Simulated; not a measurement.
# HgF, PBE: a self-consistent calculation at fixed positions

Program: an electronic-structure code (development build), plane waves with its own PAW datasets. The cell is a known structure type with other elements put in, at an estimated volume. It was generated, and needn't be a real material.

## Input

Lengths are in Å, energies in eV and positions fractional. Keys for the starting density, mixing and convergence are left out.

```yaml
crystal:
  lattice:
    - [0.0, 2.771521, 2.771521]
    - [2.771521, 0.0, 2.771521]
    - [2.771521, 2.771521, 0.0]
  atoms:
    - { symbol: Hg, position: [0.0, 0.0, 0.0] }
    - { symbol: F, position: [0.25, 0.25, 0.25] }
kpoints:
  mp_grid: { grid: [6, 6, 6], shift: [0.0, 0.0, 0.0] }
magnetization:
  spin_polarized: false
scf:
  occupations: { method: fermi_dirac, width: 0.0253 }
  lower_state_search: "off"
hamiltonian:
  pseudopotentials: { kind: paw }
  xc: pbe
basis:
  ecutwfc: 420
```

## Result

- Free energy: -14620.6379 eV per cell, -7310.3190 eV per atom (its zero depends on the PAW datasets)
- Energy extrapolated to zero smearing: -14620.6359 eV per cell
- Valence electrons: 27
- k-points at the start of the run: 16
- Spin: not polarised

Electrons near each atom are the smooth valence density's integral over a sphere (radii in Å: Hg 1.40, F 0.96). The spheres may overlap, only waves up to 11 Å⁻¹ are summed, and the values aren't ionic charges.

| Atom | Electrons |
|---|---|
| Hg 1 | 18.37 |
| F 2 | 6.62 |

Long-wave Fourier components of the smooth valence density, as its integral over the cell times exp(-iG·r), in electrons:

| h k l | d, Å | Re | Im |
|---|---|---|---|
| 0 0 1 | 3.200 | 13.1 | -5.62 |
| 0 1 0 | 3.200 | 13.1 | -5.62 |
| 1 0 0 | 3.200 | 13.1 | -5.62 |
| 1 1 1 | 3.200 | 13.1 | 5.62 |
| 0 1 1 | 2.772 | 6.47 | 0.00 |
| 1 0 1 | 2.772 | 6.47 | 0.00 |
| 1 1 0 | 2.772 | 6.47 | 0.00 |
| 0 1 -1 | 1.960 | 11.5 | 0.00 |
| 1 0 -1 | 1.960 | 11.5 | 0.00 |
| 1 1 2 | 1.960 | 11.5 | 0.00 |
| 1 -1 0 | 1.960 | 11.5 | 0.00 |
| 1 2 1 | 1.960 | 11.5 | 0.00 |
| 2 1 1 | 1.960 | 11.5 | 0.00 |
| 0 1 2 | 1.671 | 5.62 | 3.14 |

This state isn't known to be the ground state.
